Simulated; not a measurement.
# ClLuO4Bi2, r2SCAN: a self-consistent calculation at fixed positions

Program: an electronic-structure code (development build), plane waves with its own PAW datasets. The cell is a slab in vacuum. It was generated, and needn't be a real material.

## Input

Lengths are in Å, energies in eV and positions fractional. Keys for the starting density, mixing and convergence are left out.

```yaml
crystal:
  lattice:
    - [3.89949, 0.0, 0.0]
    - [0.118984, -9.040886, 0.0]
    - [0.0, 0.0, 19.04310386]
  atoms:
    - { symbol: Cl, position: [0.993068, 0.498079, 0.44835668] }
    - { symbol: Lu, position: [0.984611, 0.996207, 0.45066563] }
    - { symbol: O, position: [0.487584, 0.85302, 0.44924348] }
    - { symbol: O, position: [0.972245, 0.840574, 0.55231794] }
    - { symbol: O, position: [0.512914, 0.146376, 0.44635581] }
    - { symbol: O, position: [0.996139, 0.149423, 0.55364419] }
    - { symbol: Bi, position: [0.490362, 0.711408, 0.55326451] }
    - { symbol: Bi, position: [0.506057, 0.273662, 0.55155201] }
kpoints:
  mp_grid: { grid: [5, 2, 1], shift: [0.0, 0.5, 0.0] }
magnetization:
  spin_polarized: false
scf:
  occupations: { method: fermi_dirac, width: 0.0107 }
  lower_state_search: "off"
hamiltonian:
  pseudopotentials: { kind: paw }
  xc: r2scan
efield:
  axis: 3
  dipole_correction: true
basis:
  ecutwfc: 500
```

## Result

- Free energy: -42925.0319 eV per cell, -5365.6290 eV per atom (its zero depends on the PAW datasets)
- Energy extrapolated to zero smearing: -42925.0319 eV per cell
- Valence electrons: 86
- k-points at the start of the run: 5
- Spin: not polarised

Electrons near each atom are the smooth valence density's integral over a sphere (radii in Å: Cl 1.28, Lu 1.40, O 0.95, Bi 1.40). The spheres may overlap, only waves up to 11 Å⁻¹ are summed, and the values aren't ionic charges.

| Atom | Electrons |
|---|---|
| Cl 1 | 6.09 |
| Lu 2 | 22.72 |
| O 3 | 5.58 |
| O 4 | 5.59 |
| O 5 | 5.58 |
| O 6 | 5.61 |
| Bi 7 | 12.55 |
| Bi 8 | 12.58 |

Long-wave Fourier components of the smooth valence density, as its integral over the cell times exp(-iG·r), in electrons:

| h k l | d, Å | Re | Im |
|---|---|---|---|
| 0 0 1 | 19.043 | -80.5 | -0.29 |
| 0 0 2 | 9.522 | 65.1 | 0.96 |
| 0 1 0 | 9.041 | 25.4 | 0.46 |
| 0 1 1 | 8.167 | -24.1 | -7.01 |
| 0 1 -1 | 8.167 | -24.0 | 6.15 |
| 0 1 2 | 6.556 | 20.2 | 12.6 |
| 0 1 -2 | 6.556 | 20.2 | -11.9 |
| 0 0 3 | 6.348 | -43.3 | -2.13 |
| 0 1 3 | 5.195 | -14.3 | -16.7 |
| 0 1 -3 | 5.195 | -14.5 | 16.1 |
| 0 0 4 | 4.761 | 19.2 | 3.59 |
| 0 2 0 | 4.520 | -0.98 | -1.00 |
| 0 2 1 | 4.398 | 1.65 | -13.4 |
| 0 2 -1 | 4.398 | -0.31 | 15.1 |

This state isn't known to be the ground state.
